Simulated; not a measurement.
# Sm2Cr2O8, PBE: a self-consistent calculation at fixed positions

Program: an electronic-structure code (development build), plane waves with its own PAW datasets. The cell is strained, with displaced atoms. It was generated, and needn't be a real material.

## Input

Lengths are in Å, energies in eV and positions fractional. Keys for the starting density, mixing and convergence are left out.

```yaml
crystal:
  lattice:
    - [-3.738915, 3.528433, 3.116715]
    - [3.694718, -3.582213, 3.127648]
    - [3.975735, 3.819033, -3.178068]
  atoms:
    - { symbol: Sm, position: [0.998834, 0.998314, 0.995909] }
    - { symbol: Sm, position: [0.748918, 0.256575, 0.506982] }
    - { symbol: Cr, position: [0.50015, 0.497601, 0.002305] }
    - { symbol: Cr, position: [0.248648, 0.744351, 0.503571] }
    - { symbol: O, position: [0.516746, 0.328286, 0.179684] }
    - { symbol: O, position: [0.083486, 0.401925, 0.318605] }
    - { symbol: O, position: [0.152307, 0.328503, 0.819883] }
    - { symbol: O, position: [0.078913, 0.759669, 0.681364] }
    - { symbol: O, position: [0.240221, 0.924117, 0.329356] }
    - { symbol: O, position: [0.662652, 0.483097, 0.815517] }
    - { symbol: O, position: [0.598886, 0.917055, 0.685029] }
    - { symbol: O, position: [0.673905, 0.847079, 0.183468] }
kpoints:
  mp_grid: { grid: [4, 4, 4], shift: [0.0, 0.5, 0.0] }
magnetization:
  spin_polarized: false
scf:
  occupations: { method: fermi_dirac }
  lower_state_search: "off"
hamiltonian:
  pseudopotentials: { kind: paw }
  xc: pbe
basis:
  ecutwfc: 420
```

## Result

- Free energy: -27785.7618 eV per cell, -2315.4801 eV per atom (its zero depends on the PAW datasets)
- Energy extrapolated to zero smearing: -27784.9890 eV per cell
- Valence electrons: 108
- k-points at the start of the run: 32
- Spin: not polarised

Electrons near each atom are the smooth valence density's integral over a sphere (radii in Å: Sm 1.40, Cr 1.40, O 0.95). The spheres may overlap, only waves up to 11 Å⁻¹ are summed, and the values aren't ionic charges.

| Atom | Electrons |
|---|---|
| Sm 1 | 13.63 |
| Sm 2 | 13.64 |
| Cr 3 | 15.91 |
| Cr 4 | 15.89 |
| O 5 | 5.70 |
| O 6 | 5.66 |
| O 7 | 5.72 |
| O 8 | 5.65 |
| O 9 | 5.67 |
| O 10 | 5.64 |
| O 11 | 5.71 |
| O 12 | 5.64 |

Long-wave Fourier components of the smooth valence density, as its integral over the cell times exp(-iG·r), in electrons:

| h k l | d, Å | Re | Im |
|---|---|---|---|
| 0 0 1 | 5.472 | -0.29 | 1.22 |
| 1 -1 0 | 5.139 | 0.35 | -0.83 |
| 1 0 -1 | 4.870 | -1.62 | 1.71 |
| 0 1 0 | 4.809 | -2.38 | 1.24 |
| 0 1 -1 | 4.793 | -0.94 | -2.30 |
| 1 0 0 | 4.717 | -1.70 | -1.39 |
| 1 -1 -1 | 3.829 | 49.0 | 0.89 |
| 1 -1 1 | 3.668 | 48.0 | -0.24 |
| 1 1 -1 | 3.122 | 0.03 | -0.43 |
| 1 0 -2 | 3.069 | -8.56 | -9.07 |
| 0 1 1 | 3.018 | -7.11 | -7.77 |
| 0 1 -2 | 3.007 | -7.78 | 6.39 |
| 1 0 1 | 2.955 | -7.78 | 8.22 |
| 2 -1 -1 | 2.929 | -8.78 | -7.47 |

This state isn't known to be the ground state.
